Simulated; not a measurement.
# In2O2, Hartree-Fock: a self-consistent calculation at fixed positions

Program: an electronic-structure code (development build), plane waves with its own PAW datasets. The cell is a known structure type with other elements put in, then strained and with its atoms displaced. It was generated, and needn't be a real material.

## Input

Lengths are in Å, energies in eV and positions fractional. Keys for the starting density, mixing and convergence are left out.

```yaml
crystal:
  lattice:
    - [3.582408, 0.006566, 0.011137]
    - [-1.785518, 3.010473, 0.024561]
    - [0.017946, 0.056062, 5.800952]
  atoms:
    - { symbol: In, position: [0.366947, 0.689463, 0.993567] }
    - { symbol: In, position: [0.68104, 0.326987, 0.482674] }
    - { symbol: O, position: [0.317032, 0.647214, 0.385576] }
    - { symbol: O, position: [0.668677, 0.321394, 0.884881] }
kpoints:
  mp_grid: { grid: [4, 4, 2], shift: [0, 0, 0] }
magnetization:
  spin_polarized: false
scf:
  occupations: { method: fermi_dirac, width: 0.0765 }
hamiltonian:
  pseudopotentials: { kind: paw }
  xc: hf
basis:
  ecutwfc: 420
```

## Result

The hybrid ran on the mesh above. Its free energy and density were then corrected to a 6×6×3 mesh, by adding the change that a PBE run showed between the two meshes.

- Free energy: -12194.3731 eV per cell, -3048.5933 eV per atom (its zero depends on the PAW datasets)
- Valence electrons: 38
- k-points at the start of the run: 20
- Spin: not polarised

Electrons near each atom are the smooth valence density's integral over a sphere (radii in Å: In 1.40, O 0.95). The spheres may overlap, only waves up to 11 Å⁻¹ are summed, and the values aren't ionic charges.

| Atom | Electrons |
|---|---|
| In 1 | 11.52 |
| In 2 | 11.50 |
| O 3 | 5.85 |
| O 4 | 5.83 |

Long-wave Fourier components of the smooth valence density, as its integral over the cell times exp(-iG·r), in electrons:

| h k l | d, Å | Re | Im |
|---|---|---|---|
| 0 0 1 | 5.800 | 0.05 | -0.71 |
| 1 0 0 | 3.084 | -12.6 | 1.08 |
| 1 -1 0 | 3.075 | -12.9 | 1.06 |
| 0 1 0 | 3.013 | -11.1 | -0.17 |
| 0 0 2 | 2.900 | 15.6 | 11.1 |
| 1 0 1 | 2.741 | -6.20 | -5.73 |
| 1 -1 -1 | 2.722 | -3.10 | 6.12 |
| 1 -1 1 | 2.711 | 4.80 | 6.25 |
| 1 0 -1 | 2.706 | 2.19 | -5.45 |
| 0 1 1 | 2.696 | 5.03 | 7.64 |
| 0 1 -1 | 2.653 | -2.68 | 6.10 |
| 1 0 2 | 2.129 | -6.69 | -2.98 |
| 1 -1 -2 | 2.115 | -6.21 | 4.99 |
| 0 1 2 | 2.110 | -3.84 | -3.74 |

This state isn't known to be the ground state.
